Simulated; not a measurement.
# Ca2Pt2O6, r2SCAN: a self-consistent calculation at fixed positions

Program: an electronic-structure code (development build), plane waves with its own PAW datasets. The cell is a slab in vacuum. It was generated, and needn't be a real material.

## Input

Lengths are in Å, energies in eV and positions fractional. Keys for the starting density, mixing and convergence are left out.

```yaml
crystal:
  lattice:
    - [5.170106, 0.0, 0.0]
    - [0.935318, -2.961051, 0.0]
    - [0.0, 0.0, 14.39425]
  atoms:
    - { symbol: Ca, position: [0.492171, 0.236725, 0.463223] }
    - { symbol: Ca, position: [0.511163, 0.713793, 0.201195] }
    - { symbol: Pt, position: [0.990288, 0.006887, 0.078888] }
    - { symbol: Pt, position: [0.985678, 0.034179, 0.326221] }
    - { symbol: O, position: [0.163879, 0.924266, 0.456304] }
    - { symbol: O, position: [0.831028, 0.077006, 0.201498] }
    - { symbol: O, position: [0.762932, 0.614329, 0.047996] }
    - { symbol: O, position: [0.254261, 0.370158, 0.311127] }
    - { symbol: O, position: [0.24342, 0.385468, 0.101414] }
    - { symbol: O, position: [0.741946, 0.630242, 0.355674] }
kpoints:
  mp_grid: { grid: [4, 6, 1], shift: [0.0, 0.5, 0.0] }
magnetization:
  spin_polarized: false
scf:
  occupations: { method: fermi_dirac }
  lower_state_search: "off"
hamiltonian:
  pseudopotentials: { kind: paw }
  xc: r2scan
basis:
  ecutwfc: 500
```

## Result

- Free energy: -32126.3996 eV per cell, -3212.6400 eV per atom (its zero depends on the PAW datasets)
- Energy extrapolated to zero smearing: -32126.3802 eV per cell
- Valence electrons: 92
- k-points at the start of the run: 12
- Spin: not polarised

Electrons near each atom are the smooth valence density's integral over a sphere (radii in Å: Ca 1.40, Pt 1.40, O 0.95). The spheres may overlap, only waves up to 11 Å⁻¹ are summed, and the values aren't ionic charges.

| Atom | Electrons |
|---|---|
| Ca 1 | 8.58 |
| Ca 2 | 8.67 |
| Pt 3 | 17.48 |
| Pt 4 | 17.51 |
| O 5 | 5.65 |
| O 6 | 5.83 |
| O 7 | 5.69 |
| O 8 | 5.69 |
| O 9 | 5.70 |
| O 10 | 5.74 |

Long-wave Fourier components of the smooth valence density, as its integral over the cell times exp(-iG·r), in electrons:

| h k l | d, Å | Re | Im |
|---|---|---|---|
| 0 0 1 | 14.394 | 1.58 | -58.1 |
| 0 0 2 | 7.197 | 1.45 | -0.70 |
| 1 0 0 | 4.930 | 19.4 | 2.20 |
| 0 0 3 | 4.798 | 6.89 | -22.9 |
| 1 0 1 | 4.664 | 12.2 | -7.17 |
| 1 0 -1 | 4.664 | 6.71 | 19.8 |
| 1 0 2 | 4.067 | 1.55 | -3.73 |
| 1 0 -2 | 4.067 | -1.52 | -3.00 |
| 0 0 4 | 3.599 | -5.43 | -16.8 |
| 1 0 3 | 3.438 | 16.1 | -5.49 |
| 1 0 -3 | 3.438 | 20.9 | 16.0 |
| 1 1 0 | 2.963 | 16.1 | -0.99 |
| 0 1 0 | 2.961 | 15.1 | -2.81 |
| 1 0 4 | 2.907 | -10.5 | -24.9 |

This state isn't known to be the ground state.
